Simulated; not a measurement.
# Sr2Se2Br2, a composed functional: a self-consistent calculation at fixed positions

Program: an electronic-structure code (development build), plane waves with its own PAW datasets. The cell is a known structure type with other elements put in, then strained and with its atoms displaced. It was generated, and needn't be a real material.

## Input

Lengths are in Å, energies in eV and positions fractional. Keys for the starting density, mixing and convergence are left out.

```yaml
crystal:
  lattice:
    - [4.485311, 0.069982, 0.063946]
    - [0.069982, 4.48684, -0.036032]
    - [0.107837, -0.060763, 7.814405]
  atoms:
    - { symbol: Sr, position: [0.242022, 0.274845, 0.172309] }
    - { symbol: Sr, position: [0.759794, 0.675821, 0.841355] }
    - { symbol: Se, position: [0.753182, 0.241915, 0.031001] }
    - { symbol: Se, position: [0.301166, 0.759296, 0.01219] }
    - { symbol: Br, position: [0.203858, 0.139524, 0.647318] }
    - { symbol: Br, position: [0.793022, 0.802223, 0.332593] }
kpoints:
  mp_grid: { grid: [4, 4, 3], shift: [0.5, 0.5, 0.5] }
magnetization:
  spin_polarized: false
scf:
  occupations: { method: fermi_dirac }
  lower_state_search: "off"
hamiltonian:
  pseudopotentials: { kind: paw }
  xc:
    exchange: { pbe: { weight: 1.0, kappa: 1.106, mu: 0.2563 } }
    correlation: { pbe: { weight: 1.0, beta: 0.0404 } }
basis:
  ecutwfc: 420
```

## Result

- Free energy: -23794.8067 eV per cell, -3965.8011 eV per atom (its zero depends on the PAW datasets)
- Energy extrapolated to zero smearing: -23794.7240 eV per cell
- Valence electrons: 66
- k-points at the start of the run: 24
- Spin: not polarised

Electrons near each atom are the smooth valence density's integral over a sphere (radii in Å: Sr 1.40, Se 1.40, Br 1.40). The spheres may overlap, only waves up to 11 Å⁻¹ are summed, and the values aren't ionic charges.

| Atom | Electrons |
|---|---|
| Sr 1 | 8.53 |
| Sr 2 | 8.40 |
| Se 3 | 15.41 |
| Se 4 | 15.38 |
| Br 5 | 6.05 |
| Br 6 | 6.06 |

Long-wave Fourier components of the smooth valence density, as its integral over the cell times exp(-iG·r), in electrons:

| h k l | d, Å | Re | Im |
|---|---|---|---|
| 0 0 1 | 7.811 | 31.6 | -4.86 |
| 0 1 0 | 4.485 | 2.00 | 0.16 |
| 1 0 0 | 4.482 | -0.51 | 0.62 |
| 1 0 1 | 3.936 | -6.78 | 1.58 |
| 0 1 -1 | 3.917 | 2.25 | 0.90 |
| 0 0 2 | 3.906 | 15.0 | -6.66 |
| 0 1 1 | 3.862 | -8.09 | -0.35 |
| 1 0 -1 | 3.841 | -2.56 | 0.97 |
| 1 1 0 | 3.221 | 7.95 | -6.24 |
| 1 -1 0 | 3.122 | -7.23 | 1.23 |
| 1 1 1 | 2.987 | 23.4 | -5.49 |
| 1 0 2 | 2.987 | -14.8 | 0.30 |
| 0 1 -2 | 2.970 | 15.8 | 3.35 |
| 1 1 -1 | 2.969 | 13.5 | -2.25 |

This state isn't known to be the ground state.
